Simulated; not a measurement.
# CuHg6Sm3, r2SCAN: a self-consistent calculation at fixed positions

Program: an electronic-structure code (development build), plane waves with its own PAW datasets. The cell is a known structure type with other elements put in, at an estimated volume. It was generated, and needn't be a real material.

## Input

Lengths are in Å, energies in eV and positions fractional. Keys for the starting density, mixing and convergence are left out.

```yaml
crystal:
  lattice:
    - [4.45179487, 0.0, 0.0]
    - [-0.09648423, 6.72513355, 0.0]
    - [-1.89805636, -0.16467243, 8.23089823]
  atoms:
    - { symbol: Cu, position: [0.0, 0.0, 0.0], spin: 1.0 }
    - { symbol: Hg, position: [0.13, 0.797, 0.793] }
    - { symbol: Hg, position: [0.87, 0.203, 0.207] }
    - { symbol: Hg, position: [0.162, 0.303, 0.885] }
    - { symbol: Hg, position: [0.838, 0.697, 0.115] }
    - { symbol: Sm, position: [0.0, 0.0, 0.5], spin: -5.0 }
    - { symbol: Sm, position: [0.3886, 0.4763, 0.2362], spin: 5.0 }
    - { symbol: Sm, position: [0.6114, 0.5237, 0.7638], spin: -5.0 }
    - { symbol: Hg, position: [0.484, 0.741, 0.478] }
    - { symbol: Hg, position: [0.516, 0.259, 0.522] }
kpoints:
  mp_grid: { grid: [4, 3, 3], shift: [0.5, 0.5, 0.5] }
magnetization:
  spin_polarized: true
scf:
  occupations: { method: methfessel_paxton, width: 0.0231 }
hamiltonian:
  pseudopotentials: { kind: paw }
  xc: r2scan
basis:
  ecutwfc: 500
```

## Result

- Free energy: -114370.1076 eV per cell, -11437.0108 eV per atom (its zero depends on the PAW datasets)
- Energy extrapolated to zero smearing: -114370.1077 eV per cell
- Valence electrons: 187
- k-points at the start of the run: 18
- Spin: collinear
- Total spin moment of the cell: about -6.2 μB

Electrons near each atom are the smooth valence density's integral over a sphere (radii in Å: Cu 1.40, Hg 1.40, Sm 1.40). The spheres may overlap, only waves up to 11 Å⁻¹ are summed, and the values aren't ionic charges. The spin moments are the program's own, from other spheres that don't overlap.

| Atom | Electrons | Spin moment, μB |
|---|---|---|
| Cu 1 | 18.85 | 0.00 |
| Hg 2 | 18.82 | 0.00 |
| Hg 3 | 18.82 | -0.01 |
| Hg 4 | 18.77 | 0.00 |
| Hg 5 | 18.77 | 0.00 |
| Sm 6 | 13.98 | -5.61 |
| Sm 7 | 14.00 | 5.54 |
| Sm 8 | 13.99 | -5.55 |
| Hg 9 | 18.88 | -0.02 |
| Hg 10 | 18.88 | -0.02 |

Long-wave Fourier components of the smooth valence density, as its integral over the cell times exp(-iG·r), in electrons:

| h k l | d, Å | Re | Im |
|---|---|---|---|
| 0 0 1 | 8.231 | 7.26 | 0.00 |
| 0 1 0 | 6.724 | 1.07 | 0.00 |
| 0 1 -1 | 5.259 | 7.89 | 0.00 |
| 0 1 1 | 5.157 | -10.3 | 0.00 |
| 1 0 0 | 4.337 | 17.3 | 0.00 |
| 1 0 -1 | 4.252 | 27.8 | 0.00 |
| 0 0 2 | 4.115 | 12.6 | 0.00 |
| 1 -1 0 | 3.676 | 46.2 | 0.00 |
| 1 1 0 | 3.615 | 41.5 | 0.00 |
| 1 -1 -1 | 3.606 | -5.69 | 0.01 |
| 1 1 -1 | 3.581 | -14.9 | 0.00 |
| 0 1 -2 | 3.542 | 31.0 | 0.00 |
| 1 0 1 | 3.524 | 70.6 | 0.00 |
| 0 1 2 | 3.479 | 39.4 | 0.00 |

This state isn't known to be the ground state. An open f shell has many self-consistent states, and a run often ends in a higher one.
